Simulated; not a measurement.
# Sr3Sb4Li4, r2SCAN: a self-consistent calculation at fixed positions

Program: an electronic-structure code (development build), plane waves with its own PAW datasets. The cell is strained, with displaced atoms. It was generated, and needn't be a real material.

## Input

Lengths are in Å, energies in eV and positions fractional. Keys for the starting density, mixing and convergence are left out.

```yaml
crystal:
  lattice:
    - [-0.029082, 4.626035, 0.100902]
    - [-0.189401, 0.155075, 7.609827]
    - [8.244727, 2.188282, -3.95447]
  atoms:
    - { symbol: Sr, position: [0.462083, 0.009192, 0.000242] }
    - { symbol: Sb, position: [0.941755, 0.294957, 0.016781] }
    - { symbol: Sb, position: [0.052917, 0.691258, 0.974104] }
    - { symbol: Sb, position: [0.256497, 0.227752, 0.461703] }
    - { symbol: Sb, position: [0.771966, 0.790461, 0.595333] }
    - { symbol: Sr, position: [0.429079, 0.589008, 0.24973] }
    - { symbol: Sr, position: [0.612259, 0.40321, 0.755145] }
    - { symbol: Li, position: [0.843571, 0.367568, 0.365709] }
    - { symbol: Li, position: [0.233415, 0.011766, 0.573588] }
    - { symbol: Li, position: [0.844552, 0.036018, 0.351478] }
    - { symbol: Li, position: [0.119979, 0.615214, 0.662656] }
kpoints:
  mp_grid: { grid: [4, 3, 3], shift: [0.5, 0.5, 0.5] }
magnetization:
  spin_polarized: false
scf:
  occupations: { method: fermi_dirac }
  lower_state_search: "off"
hamiltonian:
  pseudopotentials: { kind: paw }
  xc: r2scan
basis:
  ecutwfc: 500
```

## Result

- Free energy: -37490.9418 eV per cell, -3408.2674 eV per atom (its zero depends on the PAW datasets)
- Energy extrapolated to zero smearing: -37490.8980 eV per cell
- Valence electrons: 102
- k-points at the start of the run: 18
- Spin: not polarised

Electrons near each atom are the smooth valence density's integral over a sphere (radii in Å: Sr 1.40, Sb 1.40, Li 1.40). The spheres may overlap, only waves up to 11 Å⁻¹ are summed, and the values aren't ionic charges.

| Atom | Electrons |
|---|---|
| Sr 1 | 8.07 |
| Sb 2 | 13.24 |
| Sb 3 | 13.23 |
| Sb 4 | 13.37 |
| Sb 5 | 13.20 |
| Sr 6 | 8.04 |
| Sr 7 | 8.06 |
| Li 8 | 2.72 |
| Li 9 | 2.89 |
| Li 10 | 2.69 |
| Li 11 | 2.97 |

Long-wave Fourier components of the smooth valence density, as its integral over the cell times exp(-iG·r), in electrons:

| h k l | d, Å | Re | Im |
|---|---|---|---|
| 0 0 1 | 8.157 | 4.18 | 4.68 |
| 0 1 -1 | 7.020 | 1.42 | 1.94 |
| 0 1 0 | 6.762 | -7.37 | -2.43 |
| 0 1 -2 | 4.528 | 1.07 | -4.68 |
| 1 0 0 | 4.460 | 9.89 | 0.08 |
| 1 0 1 | 4.436 | 1.26 | 3.35 |
| 0 1 1 | 4.323 | -13.9 | 1.78 |
| 0 0 2 | 4.078 | 28.6 | -3.08 |
| 1 1 0 | 4.025 | -12.6 | 0.10 |
| 1 -1 1 | 3.878 | -22.4 | 0.97 |
| 0 2 -1 | 3.799 | 13.6 | 1.10 |
| 1 1 -1 | 3.660 | 18.6 | 2.65 |
| 1 1 1 | 3.560 | 5.32 | -6.76 |
| 1 0 -1 | 3.541 | 18.5 | -0.65 |

This state isn't known to be the ground state.
